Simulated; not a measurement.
# Sc2Co2, PBE +U: a self-consistent calculation at fixed positions

Program: an electronic-structure code (development build), plane waves with its own PAW datasets. The cell is a known structure type with other elements put in, at an estimated volume. It was generated, and needn't be a real material.

## Input

Lengths are in Å, energies in eV and positions fractional. Keys for the starting density, mixing and convergence are left out.

```yaml
crystal:
  lattice:
    - [3.08877351, 0.0, 0.0]
    - [0.0, 3.08877351, 0.0]
    - [0.0, 0.0, 6.17754702]
  atoms:
    - { symbol: Sc, position: [0.5, 0.5, 0.25] }
    - { symbol: Sc, position: [0.5, 0.5, 0.75] }
    - { symbol: Co, position: [0.0, 0.0, 0.0], spin: 3, spin_axis: [-0.3041, -0.60096, -0.73917] }
    - { symbol: Co, position: [0.0, 0.0, 0.5], spin: 3, spin_axis: [0.71848, 0.64338, -0.2643] }
kpoints:
  mp_grid: { grid: [6, 6, 3], shift: [0.5, 0.5, 0.5] }
magnetization:
  noncollinear: true
  spin_orbit: false
scf:
  occupations: { method: methfessel_paxton, width: 0.093 }
hamiltonian:
  pseudopotentials: { kind: paw }
  xc: pbe
  hubbard:
    projectors: all-electron-ortho-atomic
    sites: [{ species: Co, l: d, u_eff: 6.07 }]
basis:
  ecutwfc: 420
```

## Result

- Free energy: -14518.9408 eV per cell, -3629.7352 eV per atom (its zero depends on the PAW datasets)
- Energy extrapolated to zero smearing: -14518.9400 eV per cell
- Valence electrons: 56
- k-points at the start of the run: 54
- Spin: spinor wavefunctions
- Total spin moment of the cell: about (0.8, 0.1, -2.1) μB

Electrons near each atom are the smooth valence density's integral over a sphere (radii in Å: Sc 1.40, Co 1.39). The spheres may overlap, only waves up to 11 Å⁻¹ are summed, and the values aren't ionic charges. The spin moments are the program's own, under a smooth weight round each atom that overlaps its neighbours', so an atom can show some of a neighbour's spin and they needn't add up to the total.

| Atom | Electrons | Spin moment (x, y, z), μB |
|---|---|---|
| Sc 1 | 9.80 | -0.13, -0.01, 0.33 |
| Sc 2 | 9.80 | -0.13, -0.01, 0.33 |
| Co 3 | 16.79 | 0.61, 0.06, -1.49 |
| Co 4 | 16.79 | 0.61, 0.06, -1.49 |

Eigenvalues of the Hubbard occupation matrices (spin and orbital together):

- Co 3 3d: 0.11 0.11 0.93 0.93 0.93 0.96 0.96 0.96 0.97 0.97
- Co 4 3d: 0.11 0.11 0.93 0.93 0.93 0.96 0.96 0.96 0.97 0.97

Long-wave Fourier components of the smooth valence density, as its integral over the cell times exp(-iG·r), in electrons:

| h k l | d, Å | Re | Im |
|---|---|---|---|
| 0 0 2 | 3.089 | 12.6 | 0.00 |
| 0 1 0 | 3.089 | 12.6 | 0.00 |
| 1 0 0 | 3.089 | 12.6 | 0.00 |
| 0 1 2 | 2.184 | 29.7 | 0.00 |
| 0 1 -2 | 2.184 | 29.7 | 0.00 |
| 1 0 2 | 2.184 | 29.7 | 0.00 |
| 1 0 -2 | 2.184 | 29.7 | 0.00 |
| 1 1 0 | 2.184 | 29.7 | 0.00 |
| 1 -1 0 | 2.184 | 29.7 | 0.00 |
| 1 1 2 | 1.783 | 10.4 | 0.00 |
| 1 1 -2 | 1.783 | 10.4 | 0.00 |
| 1 -1 2 | 1.783 | 10.4 | 0.00 |
| 1 -1 -2 | 1.783 | 10.4 | 0.00 |
| 0 0 4 | 1.544 | 19.7 | 0.00 |

This state isn't known to be the ground state.
